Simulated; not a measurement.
# PMn, PBE: a self-consistent calculation at fixed positions

Program: an electronic-structure code (development build), plane waves with its own PAW datasets. The system is an isolated atom, molecule or cluster in a periodic box.

## Input

Lengths are in Å, energies in eV and positions fractional. Keys for the starting density, mixing and convergence are left out.

```yaml
crystal:
  lattice:
    - [9.936885, 0.0, 0.0]
    - [0.0, 6.663361, 0.0]
    - [0.0, 0.0, 10.37802]
  atoms:
    - { symbol: P, position: [0.178153, 0.106944, 0.574306] }
    - { symbol: Mn, position: [0.009011, 0.317609, 0.754348] }
kpoints:
  mp_grid: { grid: [1, 1, 1], shift: [0.0, 0.0, 0.0] }
magnetization:
  spin_polarized: false
scf:
  occupations: { method: fermi_dirac }
  lower_state_search: "off"
hamiltonian:
  pseudopotentials: { kind: paw }
  xc: pbe
basis:
  ecutwfc: 420
```

## Result

- Free energy: -4644.5870 eV per cell, -2322.2935 eV per atom (its zero depends on the PAW datasets)
- Energy extrapolated to zero smearing: -4644.3116 eV per cell
- Valence electrons: 20
- k-points at the start of the run: 1
- Spin: not polarised

Electrons near each atom are the smooth valence density's integral over a sphere (radii in Å: P 1.39, Mn 1.40). The spheres may overlap, only waves up to 11 Å⁻¹ are summed, and the values aren't ionic charges.

| Atom | Electrons |
|---|---|
| P 1 | 3.78 |
| Mn 2 | 13.69 |

Long-wave Fourier components of the smooth valence density, as its integral over the cell times exp(-iG·r), in electrons:

| h k l | d, Å | Re | Im |
|---|---|---|---|
| 0 0 1 | 10.378 | -3.88 | 16.4 |
| 1 0 0 | 9.937 | 16.3 | -5.07 |
| 1 0 1 | 7.177 | 1.21 | 17.9 |
| 1 0 -1 | 7.177 | -3.98 | -11.2 |
| 0 1 0 | 6.663 | -2.27 | -15.0 |
| 0 1 1 | 5.607 | 10.4 | -2.15 |
| 0 1 -1 | 5.607 | -15.7 | 5.79 |
| 1 1 0 | 5.534 | -6.82 | -15.2 |
| 1 -1 0 | 5.534 | -1.18 | 10.7 |
| 0 0 2 | 5.189 | -10.9 | -2.28 |
| 2 0 0 | 4.968 | 10.6 | -4.25 |
| 1 1 1 | 4.883 | 13.2 | -3.51 |
| 1 1 -1 | 4.883 | -12.2 | 8.83 |
| 1 -1 1 | 4.883 | -14.0 | -1.50 |

This state isn't known to be the ground state.
